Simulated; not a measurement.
# LuP, r2SCAN: a self-consistent calculation at fixed positions

Program: an electronic-structure code (development build), plane waves with its own PAW datasets. The cell is a known structure type with other elements put in, at an estimated volume, with no exact symmetry. It was generated, and needn't be a real material.

## Input

Lengths are in Å, energies in eV and positions fractional. Keys for the starting density, mixing and convergence are left out.

```yaml
crystal:
  lattice:
    - [-0.00697375, 2.73768024, 2.75947408]
    - [2.73218402, -0.00344061, 2.75593994]
    - [2.71622867, 2.71819174, 0.01251474]
  atoms:
    - { symbol: Lu, position: [0.013497, 0.016823, 0.977944] }
    - { symbol: P, position: [0.494116, 0.505357, 0.501741] }
kpoints:
  mp_grid: { grid: [6, 6, 6], shift: [0.0, 0.0, 0.0] }
magnetization:
  spin_polarized: false
scf:
  occupations: { method: fermi_dirac, width: 0.0264 }
  lower_state_search: "off"
hamiltonian:
  pseudopotentials: { kind: paw }
  xc: r2scan
basis:
  ecutwfc: 500
```

## Result

- Free energy: -15506.4366 eV per cell, -7753.2183 eV per atom (its zero depends on the PAW datasets)
- Energy extrapolated to zero smearing: -15506.4366 eV per cell
- Valence electrons: 30
- k-points at the start of the run: 112
- Spin: not polarised

Electrons near each atom are the smooth valence density's integral over a sphere (radii in Å: Lu 1.40, P 1.39). The spheres may overlap, only waves up to 11 Å⁻¹ are summed, and the values aren't ionic charges.

| Atom | Electrons |
|---|---|
| Lu 1 | 22.95 |
| P 2 | 4.80 |

Long-wave Fourier components of the smooth valence density, as its integral over the cell times exp(-iG·r), in electrons:

| h k l | d, Å | Re | Im |
|---|---|---|---|
| 1 0 0 | 3.171 | 15.6 | -1.59 |
| 0 1 0 | 3.166 | 15.5 | -1.80 |
| 1 1 1 | 3.160 | 15.6 | -0.91 |
| 0 0 1 | 3.141 | 15.4 | 2.47 |
| 1 1 0 | 2.751 | 17.5 | -3.06 |
| 1 0 1 | 2.729 | 17.7 | 0.91 |
| 0 1 1 | 2.728 | 17.7 | 0.46 |
| 2 1 1 | 1.944 | 12.3 | -1.65 |
| 1 2 1 | 1.940 | 12.2 | -1.92 |
| 1 -1 0 | 1.938 | 12.3 | 0.27 |
| 1 0 -1 | 1.934 | 12.0 | -2.67 |
| 0 1 -1 | 1.932 | 11.9 | -2.93 |
| 1 1 2 | 1.921 | 12.2 | 1.04 |
| 2 2 1 | 1.659 | 9.90 | -2.41 |

This state isn't known to be the ground state.
